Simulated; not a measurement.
# IrSi, PBE with spin-orbit coupling: a self-consistent calculation at fixed positions

Program: an electronic-structure code (development build), plane waves with its own PAW datasets. The cell is a known structure type with other elements put in, then strained and with its atoms displaced. It was generated, and needn't be a real material.

## Input

Lengths are in Å, energies in eV and positions fractional. Keys for the starting density, mixing and convergence are left out.

```yaml
crystal:
  lattice:
    - [1.385369, 2.391172, 0.012006]
    - [-1.402145, 2.400857, 0.017298]
    - [-0.008784, 0.028081, 4.566447]
  atoms:
    - { symbol: Ir, position: [0.964495, 0.984708, 0.946515] }
    - { symbol: Si, position: [0.27201, 0.454218, 0.488194] }
kpoints:
  mp_grid: { grid: [7, 7, 4], shift: [0.5, 0.0, 0.0] }
magnetization:
  noncollinear: true
  spin_orbit: true
scf:
  occupations: { method: fermi_dirac, width: 0.0487 }
hamiltonian:
  pseudopotentials: { kind: paw_fr }
  xc: pbe
basis:
  ecutwfc: 420
```

## Result

- Free energy: -12602.7216 eV per cell, -6301.3608 eV per atom (its zero depends on the PAW datasets)
- Energy extrapolated to zero smearing: -12602.7141 eV per cell
- Valence electrons: 21
- k-points at the start of the run: 99
- Spin: spinor wavefunctions, with every site's spin moment under 0.01 μB

Electrons near each atom are the smooth valence density's integral over a sphere (radii in Å: Ir 1.40, Si 1.40). The spheres may overlap, only waves up to 11 Å⁻¹ are summed, and the values aren't ionic charges.

| Atom | Electrons |
|---|---|
| Ir 1 | 16.02 |
| Si 2 | 3.38 |

Long-wave Fourier components of the smooth valence density, as the integral over the cell of the density times exp(-iG·r), in electrons:

| h k l | d, Å | Re | Im |
|---|---|---|---|
| 0 0 1 | 4.566 | 10.3 | 4.24 |
| 0 1 0 | 2.417 | 7.30 | 0.68 |
| 1 0 0 | 2.402 | 7.41 | 1.30 |
| 1 1 0 | 2.396 | 7.19 | 2.78 |
| 0 0 2 | 2.283 | 5.65 | 4.39 |
| 0 1 1 | 2.144 | 5.92 | 2.75 |
| 1 1 1 | 2.132 | 5.00 | 3.77 |
| 1 0 1 | 2.128 | 5.36 | 3.50 |
| 0 1 -1 | 2.128 | 6.25 | -1.49 |
| 1 0 -1 | 2.123 | 6.26 | -0.64 |
| 1 1 -1 | 2.111 | 6.24 | -0.25 |
| 0 1 2 | 1.667 | 2.94 | 2.70 |
| 1 1 2 | 1.663 | 2.17 | 3.04 |
| 1 0 2 | 1.657 | 2.36 | 3.13 |

This state isn't known to be the ground state.
